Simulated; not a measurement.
# TeRb2Cl6, a composed functional: a self-consistent calculation at fixed positions

Program: an electronic-structure code (development build), plane waves with its own PAW datasets. The cell is disordered. It was generated, and needn't be a real material.

## Input

Lengths are in Å, energies in eV and positions fractional. Keys for the starting density, mixing and convergence are left out.

```yaml
crystal:
  lattice:
    - [6.694968, -1.663135, 0.687586]
    - [1.320396, 6.438733, -0.857442]
    - [0.2656, 0.496755, 6.015962]
  atoms:
    - { symbol: Te, position: [0.573451, 0.784605, 0.231634] }
    - { symbol: Rb, position: [0.333646, 0.283434, 0.180905] }
    - { symbol: Rb, position: [0.26746, 0.7654, 0.766684] }
    - { symbol: Cl, position: [0.039907, 0.260396, 0.717658] }
    - { symbol: Cl, position: [0.809991, 0.13243, 0.089251] }
    - { symbol: Cl, position: [0.798738, 0.901142, 0.727596] }
    - { symbol: Cl, position: [0.003953, 0.89702, 0.332807] }
    - { symbol: Cl, position: [0.873912, 0.410177, 0.39671] }
    - { symbol: Cl, position: [0.846709, 0.52334, 0.990682] }
kpoints:
  mp_grid: { grid: [3, 3, 3], shift: [0.0, 0.0, 0.0] }
magnetization:
  spin_polarized: false
scf:
  occupations: { method: gaussian, width: 0.1692 }
  lower_state_search: "off"
hamiltonian:
  pseudopotentials: { kind: paw }
  xc: { exchange: { pbe: 0.87, rpbe: 0.13 }, correlation: lyp }
basis:
  ecutwfc: 420
```

## Result

- Free energy: -20001.8540 eV per cell, -2222.4282 eV per atom (its zero depends on the PAW datasets)
- Energy extrapolated to zero smearing: -20001.7813 eV per cell
- Valence electrons: 76
- k-points at the start of the run: 14
- Spin: not polarised

Electrons near each atom are the smooth valence density's integral over a sphere (radii in Å: Te 1.40, Rb 1.40, Cl 1.28). The spheres may overlap, only waves up to 11 Å⁻¹ are summed, and the values aren't ionic charges.

| Atom | Electrons |
|---|---|
| Te 1 | 13.89 |
| Rb 2 | 7.43 |
| Rb 3 | 7.43 |
| Cl 4 | 6.11 |
| Cl 5 | 6.07 |
| Cl 6 | 6.05 |
| Cl 7 | 6.13 |
| Cl 8 | 6.06 |
| Cl 9 | 6.07 |

Long-wave Fourier components of the smooth valence density, as the integral over the cell of the density times exp(-iG·r), in electrons:

| h k l | d, Å | Re | Im |
|---|---|---|---|
| 1 0 0 | 6.873 | 7.03 | 11.9 |
| 0 1 0 | 6.615 | 4.59 | 8.20 |
| 0 0 1 | 5.994 | 6.34 | -12.8 |
| 1 -1 0 | 4.887 | 2.27 | 14.3 |
| 1 0 1 | 4.811 | 2.49 | 15.0 |
| 1 1 0 | 4.654 | -5.09 | -10.9 |
| 0 1 -1 | 4.519 | -3.03 | -1.44 |
| 0 1 1 | 4.369 | 0.22 | -1.77 |
| 1 0 -1 | 4.271 | -11.8 | -8.92 |
| 1 -1 1 | 4.010 | 0.39 | -6.95 |
| 1 1 1 | 3.782 | -5.62 | 8.68 |
| 1 -1 -1 | 3.599 | -2.13 | 8.07 |
| 1 1 -1 | 3.578 | 1.65 | -6.53 |
| 2 0 0 | 3.437 | -0.84 | 7.42 |

This state isn't known to be the ground state.
